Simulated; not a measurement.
# CsAs, PBE: a self-consistent calculation at fixed positions

Program: an electronic-structure code (development build), plane waves with its own PAW datasets. The cell is a known structure type with other elements put in, at an estimated volume. It was generated, and needn't be a real material.

## Input

Lengths are in Å, energies in eV and positions fractional. Keys for the starting density, mixing and convergence are left out.

```yaml
crystal:
  lattice:
    - [4.048588, 0.0, 0.0]
    - [0.0, 4.048588, 0.0]
    - [0.0, 0.0, 4.048588]
  atoms:
    - { symbol: Cs, position: [0.0, 0.0, 0.0] }
    - { symbol: As, position: [0.5, 0.5, 0.5] }
kpoints:
  mp_grid: { grid: [5, 5, 5], shift: [0.0, 0.0, 0.0] }
magnetization:
  spin_polarized: false
scf:
  occupations: { method: fermi_dirac }
  lower_state_search: "off"
hamiltonian:
  pseudopotentials: { kind: paw }
  xc: pbe
basis:
  ecutwfc: 420
```

## Result

- Free energy: -10526.2084 eV per cell, -5263.1042 eV per atom (its zero depends on the PAW datasets)
- Energy extrapolated to zero smearing: -10526.1674 eV per cell
- Valence electrons: 24
- k-points at the start of the run: 10
- Spin: not polarised

Electrons near each atom are the smooth valence density's integral over a sphere (radii in Å: Cs 1.40, As 1.40). The spheres may overlap, only waves up to 11 Å⁻¹ are summed, and the values aren't ionic charges.

| Atom | Electrons |
|---|---|
| Cs 1 | 6.74 |
| As 2 | 13.71 |

Long-wave Fourier components of the smooth valence density, as its integral over the cell times exp(-iG·r), in electrons:

| h k l | d, Å | Re | Im |
|---|---|---|---|
| 0 0 1 | 4.049 | -7.08 | 0.00 |
| 0 1 0 | 4.049 | -7.08 | 0.00 |
| 1 0 0 | 4.049 | -7.08 | 0.00 |
| 0 1 1 | 2.863 | 12.3 | 0.00 |
| 0 1 -1 | 2.863 | 12.3 | 0.00 |
| 1 0 1 | 2.863 | 12.3 | 0.00 |
| 1 0 -1 | 2.863 | 12.3 | 0.00 |
| 1 1 0 | 2.863 | 12.3 | 0.00 |
| 1 -1 0 | 2.863 | 12.3 | 0.00 |
| 1 1 1 | 2.337 | -6.71 | 0.00 |
| 1 1 -1 | 2.337 | -6.71 | 0.00 |
| 1 -1 1 | 2.337 | -6.71 | 0.00 |
| 1 -1 -1 | 2.337 | -6.71 | 0.00 |
| 0 0 2 | 2.024 | 7.90 | 0.00 |

This state isn't known to be the ground state.
